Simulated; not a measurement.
# RbSbSe2, PBEsol: a self-consistent calculation at fixed positions

Program: an electronic-structure code (development build), plane waves with its own PAW datasets. The cell is a known structure type with other elements put in, at an estimated volume, with no exact symmetry. It was generated, and needn't be a real material.

## Input

Lengths are in Å, energies in eV and positions fractional. Keys for the starting density, mixing and convergence are left out.

```yaml
crystal:
  lattice:
    - [4.17207009, -0.10579344, -0.02787586]
    - [-2.17765451, 3.68737762, 0.0740479]
    - [-2.16675361, 1.38933013, 7.71756899]
  atoms:
    - { symbol: Rb, position: [0.53791, 0.50695, 0.501642] }
    - { symbol: Sb, position: [0.968518, 0.957552, 0.004109] }
    - { symbol: Se, position: [0.204898, 0.784071, 0.689642] }
    - { symbol: Se, position: [0.822147, 0.332367, 0.250672] }
kpoints:
  mp_grid: { grid: [5, 5, 3], shift: [0.0, 0.5, 0.0] }
magnetization:
  spin_polarized: false
scf:
  occupations: { method: fermi_dirac }
  lower_state_search: "off"
hamiltonian:
  pseudopotentials: { kind: paw }
  xc: pbesol
basis:
  ecutwfc: 420
```

## Result

- Free energy: -20473.2474 eV per cell, -5118.3119 eV per atom (its zero depends on the PAW datasets)
- Energy extrapolated to zero smearing: -20473.2445 eV per cell
- Valence electrons: 56
- k-points at the start of the run: 38
- Spin: not polarised

Electrons near each atom are the smooth valence density's integral over a sphere (radii in Å: Rb 1.40, Sb 1.40, Se 1.40). The spheres may overlap, only waves up to 11 Å⁻¹ are summed, and the values aren't ionic charges.

| Atom | Electrons |
|---|---|
| Rb 1 | 7.69 |
| Sb 2 | 12.70 |
| Se 3 | 14.95 |
| Se 4 | 14.91 |

Long-wave Fourier components of the smooth valence density, as the integral over the cell of the density times exp(-iG·r), in electrons:

| h k l | d, Å | Re | Im |
|---|---|---|---|
| 0 0 1 | 7.680 | 0.07 | -1.24 |
| 0 0 2 | 3.840 | -5.86 | -9.16 |
| 1 -1 -1 | 3.664 | 4.38 | 0.50 |
| 0 1 0 | 3.568 | 1.10 | 4.09 |
| 1 0 0 | 3.501 | 13.3 | 2.30 |
| 0 1 1 | 3.494 | -7.59 | 6.04 |
| 1 -1 0 | 3.491 | -7.70 | -8.06 |
| 1 0 -1 | 3.377 | -8.13 | 7.20 |
| 1 -1 -2 | 3.149 | 35.5 | -3.01 |
| 0 1 -1 | 3.027 | 31.2 | -9.17 |
| 1 0 1 | 3.023 | 31.2 | 2.44 |
| 0 1 2 | 2.897 | 15.2 | 2.13 |
| 1 -1 1 | 2.846 | 11.9 | 3.75 |
| 1 0 -2 | 2.799 | 4.59 | 2.74 |

This state isn't known to be the ground state.
